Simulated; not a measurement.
# Rh3Pb3, r2SCAN with spin-orbit coupling: a self-consistent calculation at fixed positions

Program: an electronic-structure code (development build), plane waves with its own PAW datasets. The cell is strained, with displaced atoms. It was generated, and needn't be a real material.

## Input

Lengths are in Å, energies in eV and positions fractional. Keys for the starting density, mixing and convergence are left out.

```yaml
crystal:
  lattice:
    - [2.781077, 4.897946, -0.204498]
    - [-2.881634, 4.956003, -0.119893]
    - [-0.06598, -0.146056, 4.337191]
  atoms:
    - { symbol: Rh, position: [0.524063, 0.476175, 0.992432], spin: 1, spin_axis: [-0.0152, -0.03365, 0.99932] }
    - { symbol: Rh, position: [0.546908, 0.984989, 0.958672], spin: 1, spin_axis: [-0.0152, -0.03365, 0.99932] }
    - { symbol: Rh, position: [0.944516, 0.492546, 0.98073], spin: 1, spin_axis: [-0.0152, -0.03365, 0.99932] }
    - { symbol: Pb, position: [0.327087, 0.296177, 0.561897] }
    - { symbol: Pb, position: [0.702707, 0.648756, 0.454282] }
    - { symbol: Pb, position: [0.002684, 0.031178, 0.041674] }
kpoints:
  mp_grid: { grid: [4, 4, 4], shift: [0.5, 0.5, 0.5] }
magnetization:
  noncollinear: true
  spin_orbit: true
scf:
  occupations: { method: fermi_dirac }
hamiltonian:
  pseudopotentials: { kind: paw_fr }
  xc: r2scan
basis:
  ecutwfc: 500
```

## Result

- Free energy: -54885.0448 eV per cell, -9147.5075 eV per atom (its zero depends on the PAW datasets)
- Energy extrapolated to zero smearing: -54884.9877 eV per cell
- Valence electrons: 93
- k-points at the start of the run: 64
- Spin: spinor wavefunctions, with every site's spin moment under 0.01 μB

Electrons near each atom are the smooth valence density's integral over a sphere (radii in Å: Rh 1.40, Pb 1.40). The spheres may overlap, only waves up to 11 Å⁻¹ are summed, and the values aren't ionic charges.

| Atom | Electrons |
|---|---|
| Rh 1 | 16.55 |
| Rh 2 | 16.62 |
| Rh 3 | 16.81 |
| Pb 4 | 12.41 |
| Pb 5 | 12.46 |
| Pb 6 | 12.20 |

Long-wave Fourier components of the smooth valence density, as its integral over the cell times exp(-iG·r), in electrons:

| h k l | d, Å | Re | Im |
|---|---|---|---|
| 0 1 0 | 4.953 | -13.1 | -5.21 |
| 1 1 0 | 4.918 | -16.4 | -6.03 |
| 1 0 0 | 4.860 | -11.7 | 11.7 |
| 0 0 1 | 4.329 | 30.8 | 4.12 |
| 1 1 -1 | 3.363 | 12.7 | 3.77 |
| 1 0 -1 | 3.333 | -0.96 | 13.1 |
| 0 1 -1 | 3.270 | -1.40 | -1.28 |
| 0 1 1 | 3.249 | 7.05 | -2.34 |
| 1 1 1 | 3.146 | 3.17 | -9.19 |
| 1 0 1 | 3.140 | 5.60 | 2.94 |
| 1 2 0 | 2.864 | 8.64 | 4.70 |
| 1 -1 0 | 2.830 | 10.8 | -4.68 |
| 2 1 0 | 2.810 | 11.4 | -12.0 |
| 0 2 0 | 2.476 | 24.9 | 0.47 |

This state isn't known to be the ground state.
